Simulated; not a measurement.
# KBaNaAlF6, r2SCAN: a self-consistent calculation at fixed positions

Program: an electronic-structure code (development build), plane waves with its own PAW datasets. The cell is a crystal's, with a point defect. It was generated, and needn't be a real material.

## Input

Lengths are in Å, energies in eV and positions fractional. Keys for the starting density, mixing and convergence are left out.

```yaml
crystal:
  lattice:
    - [0.114463, 4.199009, 4.151134]
    - [4.186875, 0.061896, 4.2037]
    - [4.162511, 4.227212, 0.086261]
  atoms:
    - { symbol: K, position: [0.242337, 0.250711, 0.256007] }
    - { symbol: Ba, position: [0.754146, 0.747485, 0.708808] }
    - { symbol: Na, position: [0.499813, 0.522863, 0.495257] }
    - { symbol: Al, position: [0.021548, 0.00564, 0.985613] }
    - { symbol: F, position: [0.793295, 0.227417, 0.216648] }
    - { symbol: F, position: [0.225637, 0.79261, 0.231489] }
    - { symbol: F, position: [0.244769, 0.808354, 0.768158] }
    - { symbol: F, position: [0.739319, 0.224721, 0.785804] }
    - { symbol: F, position: [0.227374, 0.230678, 0.777589] }
    - { symbol: F, position: [0.780858, 0.76873, 0.229175] }
kpoints:
  mp_grid: { grid: [4, 4, 4], shift: [0.5, 0.5, 0.5] }
magnetization:
  spin_polarized: false
scf:
  occupations: { method: fermi_dirac }
  lower_state_search: "off"
hamiltonian:
  pseudopotentials: { kind: paw }
  xc: r2scan
total_charge: 1
basis:
  ecutwfc: 500
```

## Result

- Free energy: -14420.3995 eV per cell, -1442.0400 eV per atom (its zero depends on the PAW datasets)
- Energy extrapolated to zero smearing: -14420.3995 eV per cell
- Valence electrons: 72
- k-points at the start of the run: 32
- Spin: not polarised

Electrons near each atom are the smooth valence density's integral over a sphere (radii in Å: K 1.40, Ba 1.40, Na 1.40, Al 1.40, F 0.96). The spheres may overlap, only waves up to 11 Å⁻¹ are summed, and the values aren't ionic charges.

| Atom | Electrons |
|---|---|
| K 1 | 7.80 |
| Ba 2 | 7.26 |
| Na 3 | 8.45 |
| Al 4 | 4.04 |
| F 5 | 6.76 |
| F 6 | 6.77 |
| F 7 | 6.81 |
| F 8 | 6.73 |
| F 9 | 6.78 |
| F 10 | 6.75 |

Long-wave Fourier components of the smooth valence density, as its integral over the cell times exp(-iG·r), in electrons:

| h k l | d, Å | Re | Im |
|---|---|---|---|
| 1 1 1 | 4.887 | 0.21 | 0.94 |
| 0 1 0 | 4.791 | 1.07 | -0.23 |
| 0 0 1 | 4.752 | -1.99 | -1.17 |
| 1 0 0 | 4.709 | -1.31 | -1.10 |
| 1 0 1 | 4.181 | 9.60 | -3.34 |
| 1 1 0 | 4.132 | 9.08 | -3.35 |
| 0 1 1 | 4.115 | 10.4 | -2.83 |
| 1 2 1 | 2.966 | 5.98 | 1.85 |
| 1 1 2 | 2.965 | 5.11 | 2.14 |
| 2 1 1 | 2.950 | 4.18 | -3.60 |
| 0 1 -1 | 2.928 | 5.03 | -3.80 |
| 1 -1 0 | 2.902 | 5.43 | -0.95 |
| 1 0 -1 | 2.868 | 4.86 | 2.77 |
| 2 1 2 | 2.543 | -5.06 | -2.58 |

This state isn't known to be the ground state.
